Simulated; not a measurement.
# Ir2Ca4, a composed functional: a self-consistent calculation at fixed positions

Program: an electronic-structure code (development build), plane waves with its own PAW datasets. The cell is a known structure type with other elements put in, at an estimated volume. It was generated, and needn't be a real material.

## Input

Lengths are in Å, energies in eV and positions fractional. Keys for the starting density, mixing and convergence are left out.

```yaml
crystal:
  lattice:
    - [0.0, 4.35256485, 0.0]
    - [4.35256485, 0.0, 0.0]
    - [2.17628292, 2.17628292, -7.60538857]
  atoms:
    - { symbol: Ir, position: [0.1322, 0.1322, 0.7356] }
    - { symbol: Ca, position: [0.658, 0.658, 0.684] }
    - { symbol: Ca, position: [0.3238, 0.3238, 0.3524] }
    - { symbol: Ca, position: [0.5, 0.0, 0.0] }
    - { symbol: Ca, position: [0.0, 0.5, 0.0] }
    - { symbol: Ir, position: [0.8549, 0.8549, 0.2902] }
kpoints:
  mp_grid: { grid: [4, 4, 3], shift: [0.5, 0.5, 0.5] }
magnetization:
  spin_polarized: false
scf:
  occupations: { method: fermi_dirac }
  lower_state_search: "off"
hamiltonian:
  pseudopotentials: { kind: paw }
  xc: { exchange: r2scan, correlation: pbesol }
basis:
  ecutwfc: 500
```

## Result

- Free energy: -31223.9304 eV per cell, -5203.9884 eV per atom (its zero depends on the PAW datasets)
- Energy extrapolated to zero smearing: -31223.8780 eV per cell
- Valence electrons: 74
- k-points at the start of the run: 16
- Spin: not polarised

Electrons near each atom are the smooth valence density's integral over a sphere (radii in Å: Ir 1.40, Ca 1.40). The spheres may overlap, only waves up to 11 Å⁻¹ are summed, and the values aren't ionic charges.

| Atom | Electrons |
|---|---|
| Ir 1 | 16.02 |
| Ca 2 | 8.51 |
| Ca 3 | 8.48 |
| Ca 4 | 8.66 |
| Ca 5 | 8.66 |
| Ir 6 | 15.93 |

Long-wave Fourier components of the smooth valence density, as its integral over the cell times exp(-iG·r), in electrons:

| h k l | d, Å | Re | Im |
|---|---|---|---|
| 0 0 1 | 7.605 | 3.58 | 1.45 |
| 0 1 0 | 4.185 | 9.68 | 0.28 |
| 0 1 1 | 4.185 | 9.68 | -0.28 |
| 1 0 0 | 4.185 | 9.68 | 0.28 |
| 1 0 1 | 4.185 | 9.68 | -0.28 |
| 0 0 2 | 3.803 | -15.8 | 5.26 |
| 0 1 2 | 3.303 | -6.95 | 0.25 |
| 0 1 -1 | 3.303 | -6.94 | -0.25 |
| 1 0 2 | 3.303 | -6.95 | 0.25 |
| 1 0 -1 | 3.303 | -6.94 | -0.25 |
| 1 -1 0 | 3.078 | 20.6 | 0.00 |
| 1 1 1 | 3.078 | 20.6 | 0.00 |
| 1 1 2 | 2.853 | -19.3 | 0.90 |
| 1 -1 1 | 2.853 | -19.3 | 0.90 |

This state isn't known to be the ground state.
